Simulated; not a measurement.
# O2SLa2, PBE: a self-consistent calculation at fixed positions

Program: an electronic-structure code (development build), plane waves with its own PAW datasets. The cell is a known structure type with other elements put in, then strained and with its atoms displaced. It was generated, and needn't be a real material.

## Input

Lengths are in Å, energies in eV and positions fractional. Keys for the starting density, mixing and convergence are left out.

```yaml
crystal:
  lattice:
    - [4.024824, -0.017331, -0.014762]
    - [-2.027421, 3.553102, -0.037222]
    - [-0.025401, -0.088622, 6.699557]
  atoms:
    - { symbol: O, position: [0.32064, 0.662952, 0.647691] }
    - { symbol: O, position: [0.671252, 0.310985, 0.359877] }
    - { symbol: S, position: [0.019579, 0.024048, 0.994343] }
    - { symbol: La, position: [0.327888, 0.677113, 0.288556] }
    - { symbol: La, position: [0.631407, 0.331752, 0.714099] }
kpoints:
  mp_grid: { grid: [5, 5, 3], shift: [0.0, 0.5, 0.5] }
magnetization:
  spin_polarized: false
scf:
  occupations: { method: fermi_dirac }
  lower_state_search: "off"
hamiltonian:
  pseudopotentials: { kind: paw }
  xc: pbe
basis:
  ecutwfc: 420
```

## Result

- Free energy: -14547.5454 eV per cell, -2909.5091 eV per atom (its zero depends on the PAW datasets)
- Energy extrapolated to zero smearing: -14547.5454 eV per cell
- Valence electrons: 40
- k-points at the start of the run: 38
- Spin: not polarised

Electrons near each atom are the smooth valence density's integral over a sphere (radii in Å: O 0.95, S 1.32, La 1.40). The spheres may overlap, only waves up to 11 Å⁻¹ are summed, and the values aren't ionic charges.

| Atom | Electrons |
|---|---|
| O 1 | 5.70 |
| O 2 | 5.71 |
| S 3 | 5.41 |
| La 4 | 8.30 |
| La 5 | 8.32 |

Long-wave Fourier components of the smooth valence density, as the integral over the cell of the density times exp(-iG·r), in electrons:

| h k l | d, Å | Re | Im |
|---|---|---|---|
| 0 0 1 | 6.698 | -5.83 | 0.41 |
| 0 1 0 | 3.543 | -5.97 | -0.78 |
| 1 -1 0 | 3.513 | -7.16 | -0.28 |
| 1 0 0 | 3.487 | -7.05 | -1.29 |
| 0 0 2 | 3.349 | -7.67 | 0.47 |
| 0 1 -1 | 3.166 | 5.57 | 0.56 |
| 1 -1 1 | 3.119 | 8.85 | 1.60 |
| 1 0 -1 | 3.118 | 6.94 | 0.43 |
| 1 -1 -1 | 3.103 | 5.81 | -1.42 |
| 0 1 1 | 3.099 | 7.25 | -0.86 |
| 1 0 1 | 3.068 | 6.46 | -0.90 |
| 0 1 -2 | 2.466 | 0.24 | -1.21 |
| 1 0 -2 | 2.439 | 9.85 | 0.33 |
| 1 -1 2 | 2.431 | 8.62 | -0.58 |

This state isn't known to be the ground state.
